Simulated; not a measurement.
# Zn2Sb4Se6Br4, r2SCAN: a self-consistent calculation at fixed positions

Program: an electronic-structure code (development build), plane waves with its own PAW datasets. The cell is a known structure type with other elements put in, then strained and with its atoms displaced. It was generated, and needn't be a real material.

## Input

Lengths are in Å, energies in eV and positions fractional. Keys for the starting density, mixing and convergence are left out.

```yaml
crystal:
  lattice:
    - [0.012228, 3.86396, 0.051224]
    - [10.161771, -1.900091, -0.005263]
    - [-4.478171, 1.782787, -10.257531]
  atoms:
    - { symbol: Zn, position: [0.338335, 0.148404, 0.448004] }
    - { symbol: Zn, position: [0.658181, 0.850256, 0.546795] }
    - { symbol: Sb, position: [0.031765, 0.307917, 0.21937] }
    - { symbol: Sb, position: [0.948647, 0.695217, 0.784334] }
    - { symbol: Sb, position: [0.706073, 0.318703, 0.912215] }
    - { symbol: Sb, position: [0.303266, 0.683239, 0.090466] }
    - { symbol: Se, position: [0.317382, 0.498757, 0.861233] }
    - { symbol: Se, position: [0.690218, 0.496452, 0.142559] }
    - { symbol: Se, position: [0.109746, 0.181927, 0.977862] }
    - { symbol: Se, position: [0.903387, 0.829617, 0.022046] }
    - { symbol: Se, position: [0.45019, 0.132169, 0.2138] }
    - { symbol: Se, position: [0.533094, 0.860663, 0.781464] }
    - { symbol: Br, position: [0.211062, 0.074454, 0.648321] }
    - { symbol: Br, position: [0.79938, 0.924483, 0.348619] }
    - { symbol: Br, position: [0.904908, 0.345467, 0.547006] }
    - { symbol: Br, position: [0.109288, 0.66239, 0.457736] }
kpoints:
  mp_grid: { grid: [5, 2, 2], shift: [0.5, 0.0, 0.0] }
magnetization:
  spin_polarized: false
scf:
  occupations: { method: fermi_dirac }
  lower_state_search: "off"
hamiltonian:
  pseudopotentials: { kind: paw }
  xc: r2scan
basis:
  ecutwfc: 500
```

## Result

- Free energy: -76695.5809 eV per cell, -4793.4738 eV per atom (its zero depends on the PAW datasets)
- Energy extrapolated to zero smearing: -76695.5808 eV per cell
- Valence electrons: 208
- k-points at the start of the run: 12
- Spin: not polarised

Electrons near each atom are the smooth valence density's integral over a sphere (radii in Å: Zn 1.40, Sb 1.40, Se 1.40, Br 1.40). The spheres may overlap, only waves up to 11 Å⁻¹ are summed, and the values aren't ionic charges.

| Atom | Electrons |
|---|---|
| Zn 1 | 10.92 |
| Zn 2 | 10.95 |
| Sb 3 | 13.07 |
| Sb 4 | 13.12 |
| Sb 5 | 13.07 |
| Sb 6 | 13.00 |
| Se 7 | 15.14 |
| Se 8 | 15.14 |
| Se 9 | 15.19 |
| Se 10 | 15.15 |
| Se 11 | 15.09 |
| Se 12 | 15.13 |
| Br 13 | 6.09 |
| Br 14 | 6.10 |
| Br 15 | 6.08 |
| Br 16 | 6.12 |

Long-wave Fourier components of the smooth valence density, as its integral over the cell times exp(-iG·r), in electrons:

| h k l | d, Å | Re | Im |
|---|---|---|---|
| 0 0 1 | 10.271 | 44.0 | -0.63 |
| 0 1 0 | 9.312 | -0.07 | -0.08 |
| 0 1 -1 | 8.904 | 2.76 | -0.55 |
| 0 1 1 | 5.831 | -51.0 | -1.50 |
| 0 1 -2 | 5.534 | -2.97 | 0.01 |
| 0 0 2 | 5.136 | 6.82 | -0.04 |
| 0 2 -1 | 5.076 | 9.17 | 2.76 |
| 0 2 0 | 4.656 | -29.7 | 2.53 |
| 0 2 -2 | 4.452 | -11.7 | 2.01 |
| 0 1 2 | 3.885 | 15.8 | -1.16 |
| 1 0 0 | 3.789 | -1.34 | -0.90 |
| 1 -1 1 | 3.761 | -4.84 | 0.23 |
| 0 1 -3 | 3.736 | -21.8 | 0.54 |
| 0 2 1 | 3.716 | -26.5 | -0.26 |

This state isn't known to be the ground state.
